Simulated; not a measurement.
# Dy2S4Tl2, PBE +U: a self-consistent calculation at fixed positions

Program: an electronic-structure code (development build), plane waves with its own PAW datasets. The cell is a known structure type with other elements put in, at an estimated volume. It was generated, and needn't be a real material.

## Input

Lengths are in Å, energies in eV and positions fractional. Keys for the starting density, mixing and convergence are left out.

```yaml
crystal:
  lattice:
    - [3.99939526, 6.92714093, 0.0]
    - [-1.99969763, 3.46357047, 0.0]
    - [0.0, -2.30904664, 7.5525042]
  atoms:
    - { symbol: Dy, position: [0.0, 0.0, 0.0], spin: 5.0 }
    - { symbol: Dy, position: [0.5, 0.0, 0.0], spin: 5.0 }
    - { symbol: S, position: [0.135, 0.27, 0.81] }
    - { symbol: S, position: [0.635, 0.27, 0.81] }
    - { symbol: S, position: [0.365, 0.73, 0.19] }
    - { symbol: S, position: [0.865, 0.73, 0.19] }
    - { symbol: Tl, position: [0.25, 0.5, 0.5] }
    - { symbol: Tl, position: [0.75, 0.5, 0.5] }
kpoints:
  mp_grid: { grid: [3, 5, 3], shift: [0.0, 0.0, 0.5] }
magnetization:
  spin_polarized: true
scf:
  occupations: { method: gaussian, width: 0.0585 }
hamiltonian:
  pseudopotentials: { kind: paw }
  xc: pbe
  hubbard:
    projectors: all-electron-ortho-atomic
    sites: [{ species: Dy, l: f, u_eff: 6.38 }]
total_charge: 1
basis:
  ecutwfc: 420
```

## Result

- Free energy: -47725.2715 eV per cell, -5965.6589 eV per atom (its zero depends on the PAW datasets)
- Energy extrapolated to zero smearing: -47725.2682 eV per cell
- Valence electrons: 89
- k-points at the start of the run: 23
- Spin: collinear
- Total spin moment of the cell: about 9.7 μB

Electrons near each atom are the smooth valence density's integral over a sphere (radii in Å: Dy 1.40, S 1.32, Tl 1.40). The spheres may overlap, only waves up to 11 Å⁻¹ are summed, and the values aren't ionic charges. The spin moments are the program's own, from other spheres that don't overlap.

| Atom | Electrons | Spin moment, μB |
|---|---|---|
| Dy 1 | 17.67 | 4.99 |
| Dy 2 | 17.67 | 4.99 |
| S 3 | 5.29 | -0.07 |
| S 4 | 5.29 | -0.07 |
| S 5 | 5.29 | -0.07 |
| S 6 | 5.29 | -0.07 |
| Tl 7 | 11.07 | -0.01 |
| Tl 8 | 11.07 | -0.01 |

Long-wave Fourier components of the smooth valence density, as its integral over the cell times exp(-iG·r), in electrons:

| h k l | d, Å | Re | Im |
|---|---|---|---|
| 0 0 1 | 7.553 | 21.1 | 0.00 |
| 0 0 2 | 3.776 | 35.0 | 0.00 |
| 2 0 0 | 3.424 | 9.77 | 0.00 |
| 0 1 0 | 3.424 | 9.77 | 0.00 |
| 2 1 -1 | 3.424 | 9.78 | 0.00 |
| 2 0 -1 | 3.312 | 29.9 | 0.00 |
| 0 1 -1 | 3.312 | 29.9 | 0.00 |
| 2 1 0 | 3.312 | 29.9 | 0.00 |
| 2 0 1 | 2.955 | 47.3 | 0.00 |
| 0 1 1 | 2.955 | 47.3 | 0.00 |
| 2 1 -2 | 2.955 | 47.3 | 0.00 |
| 2 0 -2 | 2.752 | 5.49 | 0.00 |
| 2 1 1 | 2.752 | 5.53 | 0.00 |
| 0 1 -2 | 2.752 | 5.49 | 0.00 |

This state isn't known to be the ground state. An open f shell has many self-consistent states, and a run often ends in a higher one.
